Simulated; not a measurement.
# Mn2S2, revPBE: a self-consistent calculation at fixed positions

Program: an electronic-structure code (development build), plane waves with its own PAW datasets. The cell is a known structure type with other elements put in, then strained and with its atoms displaced. It was generated, and needn't be a real material.

## Input

Lengths are in Å, energies in eV and positions fractional. Keys for the starting density, mixing and convergence are left out.

```yaml
crystal:
  lattice:
    - [3.426483, 0.014216, 0.007041]
    - [-1.70093, 3.060081, -0.022592]
    - [0.010471, -0.032749, 5.184176]
  atoms:
    - { symbol: Mn, position: [0.997805, 0.99656, 0.992426] }
    - { symbol: Mn, position: [0.9882, 0.996479, 0.488266] }
    - { symbol: S, position: [0.351877, 0.686202, 0.249894] }
    - { symbol: S, position: [0.680248, 0.330987, 0.739638] }
kpoints:
  mp_grid: { grid: [6, 6, 4], shift: [0.5, 0.5, 0.5] }
magnetization:
  spin_polarized: false
scf:
  occupations: { method: fermi_dirac }
  lower_state_search: "off"
hamiltonian:
  pseudopotentials: { kind: paw }
  xc: revpbe
basis:
  ecutwfc: 420
```

## Result

- Free energy: -9614.0978 eV per cell, -2403.5245 eV per atom (its zero depends on the PAW datasets)
- Energy extrapolated to zero smearing: -9613.9869 eV per cell
- Valence electrons: 42
- k-points at the start of the run: 72
- Spin: not polarised

Electrons near each atom are the smooth valence density's integral over a sphere (radii in Å: Mn 1.40, S 1.32). The spheres may overlap, only waves up to 11 Å⁻¹ are summed, and the values aren't ionic charges.

| Atom | Electrons |
|---|---|
| Mn 1 | 14.81 |
| Mn 2 | 14.94 |
| S 3 | 5.61 |
| S 4 | 5.58 |

Long-wave Fourier components of the smooth valence density, as its integral over the cell times exp(-iG·r), in electrons:

| h k l | d, Å | Re | Im |
|---|---|---|---|
| 0 0 1 | 5.184 | -0.28 | -0.35 |
| 0 1 0 | 3.067 | 18.8 | 0.60 |
| 1 0 0 | 3.002 | 18.2 | 1.22 |
| 1 -1 0 | 2.981 | 17.9 | 0.61 |
| 0 1 -1 | 2.654 | -3.58 | 0.57 |
| 0 1 1 | 2.625 | 3.62 | -0.34 |
| 1 0 -1 | 2.600 | 3.33 | -0.78 |
| 1 -1 1 | 2.595 | 3.35 | -0.88 |
| 1 0 1 | 2.595 | -3.13 | -0.60 |
| 0 0 2 | 2.592 | 14.9 | 2.05 |
| 1 -1 -1 | 2.573 | -3.08 | -0.07 |
| 0 1 -2 | 1.992 | 15.6 | -1.57 |
| 0 1 2 | 1.968 | 15.1 | 2.12 |
| 1 -1 2 | 1.965 | 15.2 | 2.13 |

This state isn't known to be the ground state.
